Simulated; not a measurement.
# Pr2Cs2Cd2Se6, BLYP: a self-consistent calculation at fixed positions

Program: an electronic-structure code (development build), plane waves with its own PAW datasets. The cell is a slab in vacuum. It was generated, and needn't be a real material.

## Input

Lengths are in Å, energies in eV and positions fractional. Keys for the starting density, mixing and convergence are left out.

```yaml
crystal:
  lattice:
    - [4.414522, 0.0, 0.0]
    - [2.219345, 7.890345, 0.0]
    - [0.0, 0.0, 21.724633]
  atoms:
    - { symbol: Pr, position: [0.000938, 0.004219, 0.085028] }
    - { symbol: Pr, position: [0.031183, 0.964059, 0.331356] }
    - { symbol: Cs, position: [0.823229, 0.46215, 0.478283] }
    - { symbol: Cs, position: [0.257968, 0.463549, 0.214541] }
    - { symbol: Cd, position: [0.404878, 0.064335, 0.474585] }
    - { symbol: Cd, position: [0.557746, 0.929497, 0.220761] }
    - { symbol: Se, position: [0.037752, 0.842152, 0.475968] }
    - { symbol: Se, position: [0.91941, 0.119345, 0.21061] }
    - { symbol: Se, position: [0.369488, 0.220019, 0.049721] }
    - { symbol: Se, position: [0.602696, 0.743412, 0.32012] }
    - { symbol: Se, position: [0.576899, 0.770884, 0.102614] }
    - { symbol: Se, position: [0.378821, 0.254373, 0.372368] }
kpoints:
  mp_grid: { grid: [4, 3, 1], shift: [0.5, 0.0, 0.0] }
magnetization:
  spin_polarized: false
scf:
  occupations: { method: methfessel_paxton, width: 0.1659 }
  lower_state_search: "off"
hamiltonian:
  pseudopotentials: { kind: paw }
  xc: blyp
basis:
  ecutwfc: 420
```

## Result

- Free energy: -74720.5653 eV per cell, -6226.7138 eV per atom (its zero depends on the PAW datasets)
- Energy extrapolated to zero smearing: -74720.5425 eV per cell
- Valence electrons: 180
- k-points at the start of the run: 6
- Spin: not polarised

Electrons near each atom are the smooth valence density's integral over a sphere (radii in Å: Pr 1.40, Cs 1.40, Cd 1.40, Se 1.40). The spheres may overlap, only waves up to 11 Å⁻¹ are summed, and the values aren't ionic charges.

| Atom | Electrons |
|---|---|
| Pr 1 | 10.41 |
| Pr 2 | 10.42 |
| Cs 3 | 6.67 |
| Cs 4 | 6.67 |
| Cd 5 | 18.65 |
| Cd 6 | 18.83 |
| Se 7 | 14.90 |
| Se 8 | 15.18 |
| Se 9 | 14.96 |
| Se 10 | 15.13 |
| Se 11 | 15.02 |
| Se 12 | 14.97 |

Long-wave Fourier components of the smooth valence density, as its integral over the cell times exp(-iG·r), in electrons:

| h k l | d, Å | Re | Im |
|---|---|---|---|
| 0 0 1 | 21.725 | -19.7 | -108 |
| 0 0 2 | 10.862 | 8.14 | -1.59 |
| 0 1 0 | 7.890 | 64.6 | 1.84 |
| 0 1 1 | 7.416 | 0.91 | -43.8 |
| 0 1 -1 | 7.416 | -10.9 | 34.4 |
| 0 0 3 | 7.242 | -20.9 | -28.6 |
| 0 1 2 | 6.384 | 4.42 | -18.6 |
| 0 1 -2 | 6.384 | -1.94 | -4.33 |
| 0 0 4 | 5.431 | 21.3 | -2.69 |
| 0 1 3 | 5.335 | -26.5 | -12.7 |
| 0 1 -3 | 5.335 | -10.0 | -2.93 |
| 0 1 4 | 4.474 | 28.6 | 4.38 |
| 0 1 -4 | 4.474 | 7.88 | -10.1 |
| 0 0 5 | 4.345 | -22.4 | -31.3 |

This state isn't known to be the ground state.
